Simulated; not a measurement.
# FeSnAg2Se4, PBE with spin-orbit coupling: a self-consistent calculation at fixed positions

Program: an electronic-structure code (development build), plane waves with its own PAW datasets. The cell is a known structure type with other elements put in, at an estimated volume. It was generated, and needn't be a real material.

## Input

Lengths are in Å, energies in eV and positions fractional. Keys for the starting density, mixing and convergence are left out.

```yaml
crystal:
  lattice:
    - [0.0, 6.044265, 0.0]
    - [6.044265, 0.0, 0.0]
    - [3.022132, 3.022132, -5.770483]
  atoms:
    - { symbol: Fe, position: [0.0, 0.0, 0.0] }
    - { symbol: Sn, position: [0.5, 0.5, 0.0] }
    - { symbol: Ag, position: [0.25, 0.75, 0.5] }
    - { symbol: Ag, position: [0.75, 0.25, 0.5] }
    - { symbol: Se, position: [0.377, 0.377, 0.736] }
    - { symbol: Se, position: [0.623, 0.113, 0.264] }
    - { symbol: Se, position: [0.887, 0.887, 0.736] }
    - { symbol: Se, position: [0.113, 0.623, 0.264] }
kpoints:
  mp_grid: { grid: [4, 4, 3], shift: [0.0, 0.0, 0.5] }
magnetization:
  noncollinear: true
  spin_orbit: true
scf:
  occupations: { method: gaussian, width: 0.0254 }
hamiltonian:
  pseudopotentials: { kind: paw_fr }
  xc: pbe
basis:
  ecutwfc: 420
```

## Result

- Free energy: -47569.2759 eV per cell, -5946.1595 eV per atom (its zero depends on the PAW datasets)
- Energy extrapolated to zero smearing: -47569.2745 eV per cell
- Valence electrons: 132
- k-points at the start of the run: 17
- Spin: spinor wavefunctions, with every site's spin moment under 0.01 μB

Electrons near each atom are the smooth valence density's integral over a sphere (radii in Å: Fe 1.40, Sn 1.40, Ag 1.40, Se 1.40). The spheres may overlap, only waves up to 11 Å⁻¹ are summed, and the values aren't ionic charges.

| Atom | Electrons |
|---|---|
| Fe 1 | 15.20 |
| Sn 2 | 12.20 |
| Ag 3 | 18.21 |
| Ag 4 | 18.21 |
| Se 5 | 15.07 |
| Se 6 | 15.07 |
| Se 7 | 15.07 |
| Se 8 | 15.07 |

Long-wave Fourier components of the smooth valence density, as its integral over the cell times exp(-iG·r), in electrons:

| h k l | d, Å | Re | Im |
|---|---|---|---|
| 0 0 1 | 5.771 | -12.5 | 0.00 |
| 0 1 0 | 5.354 | 4.01 | 0.00 |
| 1 0 0 | 5.354 | 4.01 | 0.00 |
| 0 1 1 | 5.354 | 4.01 | 0.00 |
| 1 0 1 | 5.354 | 4.01 | 0.00 |
| 1 1 1 | 4.274 | -7.09 | 0.00 |
| 1 -1 0 | 4.274 | -7.09 | 0.00 |
| 1 1 0 | 3.434 | 48.7 | 46.9 |
| 1 1 2 | 3.434 | 48.7 | -46.9 |
| 1 -1 1 | 3.434 | 48.7 | 46.9 |
| 1 -1 -1 | 3.434 | 48.7 | -46.9 |
| 0 1 -1 | 3.245 | 2.14 | 0.00 |
| 1 0 -1 | 3.245 | 2.14 | 0.00 |
| 0 1 2 | 3.245 | 2.14 | 0.00 |

A later search on this cell and these settings reached a state 209 meV per atom lower, so the state above isn't the ground state.
